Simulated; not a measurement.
# P2Ir2Ba, a composed functional: a self-consistent calculation at fixed positions

Program: an electronic-structure code (development build), plane waves with its own PAW datasets. The cell is strained, with displaced atoms. It was generated, and needn't be a real material.

## Input

Lengths are in Å, energies in eV and positions fractional. Keys for the starting density, mixing and convergence are left out.

```yaml
crystal:
  lattice:
    - [-0.031335, 3.982193, 0.013751]
    - [3.889601, -0.031335, 0.036996]
    - [1.870198, 1.953524, -6.000705]
  atoms:
    - { symbol: P, position: [0.341815, 0.339765, 0.297954] }
    - { symbol: P, position: [0.650535, 0.649809, 0.714695] }
    - { symbol: Ir, position: [0.76206, 0.246866, 0.506884] }
    - { symbol: Ir, position: [0.257339, 0.745454, 0.50747] }
    - { symbol: Ba, position: [0.993433, 0.010707, 0.997898] }
kpoints:
  mp_grid: { grid: [5, 5, 3], shift: [0.0, 0.0, 0.5] }
magnetization:
  spin_polarized: false
scf:
  occupations: { method: fermi_dirac }
  lower_state_search: "off"
hamiltonian:
  pseudopotentials: { kind: paw }
  xc: { exchange: { b88: 0.45, rpw86: 0.55 }, correlation: lyp }
basis:
  ecutwfc: 420
```

## Result

- Free energy: -31481.9842 eV per cell, -6296.3968 eV per atom (its zero depends on the PAW datasets)
- Energy extrapolated to zero smearing: -31481.9462 eV per cell
- Valence electrons: 54
- k-points at the start of the run: 38
- Spin: not polarised

Electrons near each atom are the smooth valence density's integral over a sphere (radii in Å: P 1.39, Ir 1.40, Ba 1.40). The spheres may overlap, only waves up to 11 Å⁻¹ are summed, and the values aren't ionic charges.

| Atom | Electrons |
|---|---|
| P 1 | 5.32 |
| P 2 | 5.35 |
| Ir 3 | 16.44 |
| Ir 4 | 16.43 |
| Ba 5 | 7.46 |

Long-wave Fourier components of the smooth valence density, as its integral over the cell times exp(-iG·r), in electrons:

| h k l | d, Å | Re | Im |
|---|---|---|---|
| 0 0 1 | 6.025 | -24.1 | 1.51 |
| 1 0 0 | 3.789 | 2.19 | 0.12 |
| 1 0 1 | 3.772 | 1.04 | 0.37 |
| 0 1 0 | 3.722 | 1.70 | -0.43 |
| 0 1 1 | 3.680 | 1.35 | -0.24 |
| 0 0 2 | 3.013 | 20.0 | -1.45 |
| 1 0 -1 | 2.838 | 5.69 | 0.28 |
| 0 1 -1 | 2.821 | 6.04 | -0.02 |
| 1 0 2 | 2.817 | 5.97 | 0.01 |
| 1 -1 0 | 2.805 | -12.5 | 1.90 |
| 0 1 2 | 2.767 | 5.49 | -0.24 |
| 1 1 1 | 2.760 | -12.4 | 1.53 |
| 1 -1 1 | 2.551 | 18.4 | -1.87 |
| 1 -1 -1 | 2.534 | 18.3 | -0.47 |

This state isn't known to be the ground state.
